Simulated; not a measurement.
# F14I2, r2SCAN: a self-consistent calculation at fixed positions

Program: an electronic-structure code (development build), plane waves with its own PAW datasets. The cell is strained, with displaced atoms. It was generated, and needn't be a real material.

## Input

Lengths are in Å, energies in eV and positions fractional. Keys for the starting density, mixing and convergence are left out.

```yaml
crystal:
  lattice:
    - [-8.85555, 0.0949, 0.096014]
    - [0.01443, -4.439651, 3.043582]
    - [-0.081881, 4.509049, 3.143836]
  atoms:
    - { symbol: F, position: [0.921453, 0.181808, 0.330722] }
    - { symbol: F, position: [0.063644, 0.308375, 0.153552] }
    - { symbol: F, position: [0.565926, 0.665885, 0.838095] }
    - { symbol: F, position: [0.419184, 0.838133, 0.684221] }
    - { symbol: I, position: [0.00571, 0.981265, 0.978526] }
    - { symbol: I, position: [0.503981, 0.501419, 0.509836] }
    - { symbol: F, position: [0.16795, 0.929597, 0.197101] }
    - { symbol: F, position: [0.835484, 0.143035, 0.917822] }
    - { symbol: F, position: [0.327496, 0.406193, 0.65906] }
    - { symbol: F, position: [0.679429, 0.648643, 0.400288] }
    - { symbol: F, position: [0.994033, 0.283221, 0.277063] }
    - { symbol: F, position: [0.50115, 0.812737, 0.809158] }
    - { symbol: F, position: [0.888505, 0.932326, 0.273842] }
    - { symbol: F, position: [0.119727, 0.271504, 0.948814] }
    - { symbol: F, position: [0.624351, 0.432344, 0.759748] }
    - { symbol: F, position: [0.382903, 0.763173, 0.446678] }
kpoints:
  mp_grid: { grid: [2, 4, 4], shift: [0.5, 0.0, 0.0] }
magnetization:
  spin_polarized: false
scf:
  occupations: { method: fermi_dirac }
  lower_state_search: "off"
hamiltonian:
  pseudopotentials: { kind: paw }
  xc: r2scan
basis:
  ecutwfc: 500
```

## Result

- Free energy: -26239.4929 eV per cell, -1639.9683 eV per atom (its zero depends on the PAW datasets)
- Energy extrapolated to zero smearing: -26239.4005 eV per cell
- Valence electrons: 132
- k-points at the start of the run: 16
- Spin: not polarised

Electrons near each atom are the smooth valence density's integral over a sphere (radii in Å: F 0.96, I 1.40). The spheres may overlap, only waves up to 11 Å⁻¹ are summed, and the values aren't ionic charges.

| Atom | Electrons |
|---|---|
| F 1 | 9.46 |
| F 2 | 10.15 |
| F 3 | 8.98 |
| F 4 | 8.84 |
| I 5 | 16.93 |
| I 6 | 16.97 |
| F 7 | 6.75 |
| F 8 | 6.82 |
| F 9 | 6.78 |
| F 10 | 6.77 |
| F 11 | 11.21 |
| F 12 | 9.80 |
| F 13 | 7.25 |
| F 14 | 7.70 |
| F 15 | 7.30 |
| F 16 | 7.32 |

Long-wave Fourier components of the smooth valence density, as its integral over the cell times exp(-iG·r), in electrons:

| h k l | d, Å | Re | Im |
|---|---|---|---|
| 1 0 0 | 8.852 | 1.12 | 0.18 |
| 0 0 1 | 5.141 | 0.75 | 1.40 |
| 0 1 0 | 5.036 | 2.00 | 0.14 |
| 1 0 1 | 4.505 | 38.7 | -37.8 |
| 0 1 -1 | 4.473 | 39.2 | -0.06 |
| 2 0 0 | 4.426 | 40.3 | 0.57 |
| 1 0 -1 | 4.389 | 35.8 | 37.1 |
| 1 1 0 | 4.388 | 38.3 | -37.8 |
| 1 -1 0 | 4.367 | 38.1 | 33.8 |
| 1 -1 1 | 4.027 | 1.62 | 2.64 |
| 1 1 -1 | 3.959 | -1.42 | -0.91 |
| 2 0 1 | 3.405 | 5.38 | -15.2 |
| 2 1 0 | 3.334 | -1.25 | 17.2 |
| 2 -1 0 | 3.316 | 4.87 | 15.5 |

This state isn't known to be the ground state.
